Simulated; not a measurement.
# Rh6CaSb4, PBE with spin-orbit coupling: a self-consistent calculation at fixed positions

Program: an electronic-structure code (development build), plane waves with its own PAW datasets. The cell is a known structure type with other elements put in, then strained and with its atoms displaced. It was generated, and needn't be a real material.

## Input

Lengths are in Å, energies in eV and positions fractional. Keys for the starting density, mixing and convergence are left out.

```yaml
crystal:
  lattice:
    - [7.713034, -0.041753, 0.156574]
    - [-3.892676, 6.593776, -0.122759]
    - [0.081647, -0.026778, 4.079488]
  atoms:
    - { symbol: Rh, position: [0.502994, 0.472283, 0.061418] }
    - { symbol: Rh, position: [0.95279, 0.469329, 0.006221] }
    - { symbol: Rh, position: [0.567549, 0.082663, 0.97434] }
    - { symbol: Ca, position: [0.999298, 0.991935, 0.907385] }
    - { symbol: Sb, position: [0.817487, 0.195155, 0.484364] }
    - { symbol: Sb, position: [0.347564, 0.147401, 0.555955] }
    - { symbol: Sb, position: [0.776422, 0.60613, 0.486875] }
    - { symbol: Sb, position: [0.364269, 0.662634, 0.992588] }
    - { symbol: Rh, position: [0.179436, 0.804798, 0.432613] }
    - { symbol: Rh, position: [0.590857, 0.815841, 0.542935] }
    - { symbol: Rh, position: [0.189139, 0.402206, 0.564046] }
kpoints:
  mp_grid: { grid: [3, 3, 5], shift: [0.5, 0.5, 0.5] }
magnetization:
  noncollinear: true
  spin_orbit: true
scf:
  occupations: { method: fermi_dirac }
hamiltonian:
  pseudopotentials: { kind: paw_fr }
  xc: pbe
basis:
  ecutwfc: 420
```

## Result

- Free energy: -66194.6363 eV per cell, -6017.6942 eV per atom (its zero depends on the PAW datasets)
- Energy extrapolated to zero smearing: -66194.5376 eV per cell
- Valence electrons: 172
- k-points at the start of the run: 23
- Spin: spinor wavefunctions, with every site's spin moment under 0.01 μB

Electrons near each atom are the smooth valence density's integral over a sphere (radii in Å: Rh 1.40, Ca 1.40, Sb 1.40). The spheres may overlap, only waves up to 11 Å⁻¹ are summed, and the values aren't ionic charges.

| Atom | Electrons |
|---|---|
| Rh 1 | 16.49 |
| Rh 2 | 16.21 |
| Rh 3 | 16.29 |
| Ca 4 | 8.57 |
| Sb 5 | 13.44 |
| Sb 6 | 13.40 |
| Sb 7 | 13.24 |
| Sb 8 | 13.77 |
| Rh 9 | 16.39 |
| Rh 10 | 16.54 |
| Rh 11 | 16.41 |

Long-wave Fourier components of the smooth valence density, as its integral over the cell times exp(-iG·r), in electrons:

| h k l | d, Å | Re | Im |
|---|---|---|---|
| 1 -1 0 | 6.680 | -14.9 | 10.5 |
| 1 0 0 | 6.619 | -15.3 | -4.42 |
| 0 1 0 | 6.572 | -14.3 | 3.34 |
| 0 0 1 | 4.077 | -13.8 | 6.13 |
| 2 -1 0 | 3.854 | -13.7 | -11.7 |
| 1 -2 0 | 3.826 | -10.7 | -10.9 |
| 1 1 0 | 3.792 | -5.44 | -2.29 |
| 1 -1 1 | 3.546 | -17.0 | 4.93 |
| 1 0 1 | 3.515 | -8.83 | 3.86 |
| 0 1 -1 | 3.485 | -19.2 | -13.3 |
| 0 1 1 | 3.444 | -6.65 | 2.71 |
| 1 0 -1 | 3.429 | -13.5 | 3.93 |
| 1 -1 -1 | 3.417 | 1.32 | -2.83 |
| 2 -2 0 | 3.340 | -2.50 | -8.65 |

This state isn't known to be the ground state.
